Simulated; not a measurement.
# Ag2Te4In2, a composed functional: a self-consistent calculation at fixed positions

Program: an electronic-structure code (development build), plane waves with its own PAW datasets. The cell is a known structure type with other elements put in, then strained and with its atoms displaced. It was generated, and needn't be a real material.

## Input

Lengths are in Å, energies in eV and positions fractional. Keys for the starting density, mixing and convergence are left out.

```yaml
crystal:
  lattice:
    - [0.000466, 6.362384, -0.037392]
    - [6.516737, 0.000466, 0.065893]
    - [3.195385, 3.217299, -6.10971]
  atoms:
    - { symbol: Ag, position: [0.977484, 0.040481, 0.973627] }
    - { symbol: Ag, position: [0.764039, 0.218669, 0.567932] }
    - { symbol: Te, position: [0.409891, 0.389236, 0.76056] }
    - { symbol: Te, position: [0.618883, 0.106812, 0.243772] }
    - { symbol: Te, position: [0.815335, 0.876978, 0.74301] }
    - { symbol: Te, position: [0.126161, 0.586523, 0.285413] }
    - { symbol: In, position: [0.459389, 0.444804, 0.000273] }
    - { symbol: In, position: [0.262426, 0.724358, 0.490726] }
kpoints:
  mp_grid: { grid: [3, 3, 3], shift: [0.5, 0.0, 0.5] }
magnetization:
  spin_polarized: false
scf:
  occupations: { method: fermi_dirac }
  lower_state_search: "off"
hamiltonian:
  pseudopotentials: { kind: paw }
  xc: { exchange: b88, correlation: lyp }
basis:
  ecutwfc: 420
```

## Result

- Free energy: -54424.0222 eV per cell, -6803.0028 eV per atom (its zero depends on the PAW datasets)
- Energy extrapolated to zero smearing: -54424.0211 eV per cell
- Valence electrons: 128
- k-points at the start of the run: 14
- Spin: not polarised

Electrons near each atom are the smooth valence density's integral over a sphere (radii in Å: Ag 1.40, Te 1.40, In 1.40). The spheres may overlap, only waves up to 11 Å⁻¹ are summed, and the values aren't ionic charges.

| Atom | Electrons |
|---|---|
| Ag 1 | 18.06 |
| Ag 2 | 18.50 |
| Te 3 | 14.63 |
| Te 4 | 14.27 |
| Te 5 | 14.46 |
| Te 6 | 14.29 |
| In 7 | 11.98 |
| In 8 | 11.57 |

Long-wave Fourier components of the smooth valence density, as its integral over the cell times exp(-iG·r), in electrons:

| h k l | d, Å | Re | Im |
|---|---|---|---|
| 0 0 1 | 6.123 | -0.86 | 9.49 |
| 0 1 0 | 5.801 | 6.03 | -14.3 |
| 0 1 1 | 5.704 | 12.2 | -2.15 |
| 1 0 1 | 5.673 | -11.4 | -5.24 |
| 1 0 0 | 5.619 | 0.40 | 10.3 |
| 1 1 1 | 4.553 | 0.85 | 12.0 |
| 1 -1 0 | 4.551 | -0.89 | 19.0 |
| 1 -1 1 | 3.693 | 43.4 | 37.6 |
| 1 1 0 | 3.664 | 39.5 | 48.0 |
| 1 1 2 | 3.643 | 40.3 | -41.0 |
| 1 -1 -1 | 3.614 | 46.3 | -40.9 |
| 0 1 -1 | 3.491 | 0.80 | -7.92 |
| 1 0 2 | 3.454 | 26.8 | 1.82 |
| 0 1 2 | 3.428 | -5.60 | -9.94 |

This state isn't known to be the ground state.
